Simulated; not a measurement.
# Eu2, PBE: a self-consistent calculation at fixed positions

Program: an electronic-structure code (development build), plane waves with its own PAW datasets. The cell matches entry 9008534 of the Crystallography Open Database, at 1.008 times its volume per atom.

## Input

Lengths are in Å, energies in eV and positions fractional. Keys for the starting density, mixing and convergence are left out.

```yaml
crystal:
  lattice:
    - [0.0, 0.0, 4.56277669]
    - [4.56277669, 0.0, 0.0]
    - [0.0, 4.56277669, 0.0]
  atoms:
    - { symbol: Eu, position: [0.0, 0.0, 0.0] }
    - { symbol: Eu, position: [0.5, 0.5, 0.5] }
kpoints:
  mp_grid: { grid: [4, 4, 4], shift: [0.0, 0.0, 0.0] }
magnetization:
  spin_polarized: true
scf:
  occupations: { method: methfessel_paxton, width: 0.0145 }
hamiltonian:
  pseudopotentials: { kind: paw }
  xc: pbe
basis:
  ecutwfc: 420
```

## Result

- Free energy: -17532.9068 eV per cell, -8766.4534 eV per atom (its zero depends on the PAW datasets)
- Energy extrapolated to zero smearing: -17532.9068 eV per cell
- Valence electrons: 34
- k-points at the start of the run: 10
- Spin: collinear
- Total spin moment of the cell: about 14.8 μB

Electrons near each atom are the smooth valence density's integral over a sphere (radii in Å: Eu 1.40). The spheres may overlap, only waves up to 11 Å⁻¹ are summed, and the values aren't ionic charges. The spin moments are the program's own, from other spheres that don't overlap.

| Atom | Electrons | Spin moment, μB |
|---|---|---|
| Eu 1 | 14.75 | 7.11 |
| Eu 2 | 14.75 | 7.11 |

Long-wave Fourier components of the smooth valence density, as its integral over the cell times exp(-iG·r), in electrons:

| h k l | d, Å | Re | Im |
|---|---|---|---|
| 0 1 1 | 3.226 | 20.6 | 0.00 |
| 0 1 -1 | 3.226 | 20.6 | 0.00 |
| 1 0 1 | 3.226 | 20.6 | 0.00 |
| 1 0 -1 | 3.226 | 20.6 | 0.00 |
| 1 1 0 | 3.226 | 20.6 | 0.00 |
| 1 -1 0 | 3.226 | 20.6 | 0.00 |
| 0 0 2 | 2.281 | 14.8 | 0.00 |
| 0 2 0 | 2.281 | 14.8 | 0.00 |
| 2 0 0 | 2.281 | 14.8 | 0.00 |
| 1 1 2 | 1.863 | 10.7 | 0.00 |
| 1 1 -2 | 1.863 | 10.7 | 0.00 |
| 1 2 1 | 1.863 | 10.7 | 0.00 |
| 1 2 -1 | 1.863 | 10.7 | 0.00 |
| 1 -2 1 | 1.863 | 10.7 | 0.00 |

This state isn't known to be the ground state.
